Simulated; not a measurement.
# Pd3Cd2Pr3, a composed functional: a self-consistent calculation at fixed positions

Program: an electronic-structure code (development build), plane waves with its own PAW datasets. The cell is a crystal's, with a point defect. It was generated, and needn't be a real material.

## Input

Lengths are in Å, energies in eV and positions fractional. Keys for the starting density, mixing and convergence are left out.

```yaml
crystal:
  lattice:
    - [7.640323, -0.009403, 0.012088]
    - [-3.828305, 6.619015, 0.02137]
    - [0.006357, 0.016645, 4.027854]
  atoms:
    - { symbol: Pd, position: [0.367364, 0.681891, 0.030486] }
    - { symbol: Pd, position: [0.639462, 0.29893, 0.034039] }
    - { symbol: Cd, position: [0.727615, 0.750726, 0.040981] }
    - { symbol: Cd, position: [0.028373, 0.275927, 0.961054] }
    - { symbol: Pd, position: [0.982607, 0.028235, 0.525557] }
    - { symbol: Pr, position: [0.570541, 0.973627, 0.462093] }
    - { symbol: Pr, position: [0.398328, 0.405853, 0.521635] }
    - { symbol: Pr, position: [0.02469, 0.619853, 0.505486] }
kpoints:
  mp_grid: { grid: [3, 3, 5], shift: [0.0, 0.5, 0.0] }
magnetization:
  spin_polarized: false
scf:
  occupations: { method: methfessel_paxton, width: 0.0559 }
  lower_state_search: "off"
hamiltonian:
  pseudopotentials: { kind: paw }
  xc: { exchange: { pbe: 0.11, rpbe: 0.89 }, correlation: pbesol }
basis:
  ecutwfc: 420
```

## Result

- Free energy: -58372.0147 eV per cell, -7296.5018 eV per atom (its zero depends on the PAW datasets)
- Energy extrapolated to zero smearing: -58372.0146 eV per cell
- Valence electrons: 133
- k-points at the start of the run: 23
- Spin: not polarised

Electrons near each atom are the smooth valence density's integral over a sphere (radii in Å: Pd 1.40, Cd 1.40, Pr 1.40). The spheres may overlap, only waves up to 11 Å⁻¹ are summed, and the values aren't ionic charges.

| Atom | Electrons |
|---|---|
| Pd 1 | 17.50 |
| Pd 2 | 17.22 |
| Cd 3 | 18.92 |
| Cd 4 | 18.93 |
| Pd 5 | 17.32 |
| Pr 6 | 10.52 |
| Pr 7 | 10.44 |
| Pr 8 | 10.36 |

Long-wave Fourier components of the smooth valence density, as its integral over the cell times exp(-iG·r), in electrons:

| h k l | d, Å | Re | Im |
|---|---|---|---|
| 1 -1 0 | 6.623 | 11.9 | 27.4 |
| 0 1 0 | 6.614 | -4.57 | -0.29 |
| 1 0 0 | 6.609 | 2.53 | 13.7 |
| 0 0 1 | 4.028 | 21.2 | -4.16 |
| 1 -2 0 | 3.823 | 16.2 | 0.97 |
| 2 -1 0 | 3.820 | 29.0 | 18.2 |
| 1 1 0 | 3.815 | 9.64 | -1.79 |
| 0 1 1 | 3.453 | -11.9 | 0.74 |
| 1 0 1 | 3.450 | -7.01 | 23.0 |
| 1 -1 -1 | 3.443 | -2.88 | 10.4 |
| 1 -1 1 | 3.439 | -8.23 | 16.0 |
| 1 0 -1 | 3.429 | -18.3 | 2.08 |
| 0 1 -1 | 3.428 | -27.5 | -0.90 |
| 2 -2 0 | 3.312 | 6.91 | 14.1 |

This state isn't known to be the ground state.
